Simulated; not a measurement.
# Cu2NiSn, a composed functional: a self-consistent calculation at fixed positions

Program: an electronic-structure code (development build), plane waves with its own PAW datasets. The cell is a crystal's, with a point defect. It was generated, and needn't be a real material.

## Input

Lengths are in Å, energies in eV and positions fractional. Keys for the starting density, mixing and convergence are left out.

```yaml
crystal:
  lattice:
    - [-0.107049, 2.897375, 3.131844]
    - [2.98638, -0.04187, 3.066666]
    - [3.010724, 2.85654, -0.066213]
  atoms:
    - { symbol: Cu, position: [0.982427, 0.015987, 0.996474] }
    - { symbol: Ni, position: [0.473267, 0.5102, 0.504464] }
    - { symbol: Cu, position: [0.255679, 0.235351, 0.263521] }
    - { symbol: Sn, position: [0.762297, 0.77449, 0.723091] }
kpoints:
  mp_grid: { grid: [5, 5, 5], shift: [0.0, 0.5, 0.5] }
magnetization:
  spin_polarized: false
scf:
  occupations: { method: gaussian, width: 0.0731 }
  lower_state_search: "off"
hamiltonian:
  pseudopotentials: { kind: paw }
  xc: { exchange: { b88: 0.58, slater: 0.42 }, correlation: pbe }
basis:
  ecutwfc: 420
```

## Result

- Free energy: -24930.6008 eV per cell, -6232.6502 eV per atom (its zero depends on the PAW datasets)
- Energy extrapolated to zero smearing: -24930.5993 eV per cell
- Valence electrons: 70
- k-points at the start of the run: 63
- Spin: not polarised

Electrons near each atom are the smooth valence density's integral over a sphere (radii in Å: Cu 1.40, Ni 1.38, Sn 1.40). The spheres may overlap, only waves up to 11 Å⁻¹ are summed, and the values aren't ionic charges.

| Atom | Electrons |
|---|---|
| Cu 1 | 18.76 |
| Ni 2 | 17.73 |
| Cu 3 | 18.65 |
| Sn 4 | 12.53 |

Long-wave Fourier components of the smooth valence density, as the integral over the cell of the density times exp(-iG·r), in electrons:

| h k l | d, Å | Re | Im |
|---|---|---|---|
| 1 0 0 | 3.570 | 1.19 | -7.06 |
| 0 0 1 | 3.503 | -1.95 | -5.64 |
| 0 1 0 | 3.476 | 3.70 | -6.99 |
| 1 1 1 | 3.409 | 0.84 | 5.76 |
| 1 1 0 | 3.130 | 5.65 | 2.71 |
| 0 1 1 | 3.049 | 5.38 | -2.65 |
| 1 0 1 | 2.897 | 5.38 | 4.78 |
| 1 0 -1 | 2.232 | 41.5 | 2.46 |
| 1 2 1 | 2.139 | 40.4 | -1.13 |
| 1 -1 0 | 2.130 | 39.8 | 3.93 |
| 0 1 -1 | 2.127 | 39.8 | -1.53 |
| 2 1 1 | 2.125 | 39.8 | 2.80 |
| 1 1 2 | 2.072 | 39.3 | 0.40 |
| 2 1 0 | 1.896 | -0.56 | 4.88 |

This state isn't known to be the ground state. Spin polarisation was switched off, and a magnetic state may lie much lower.
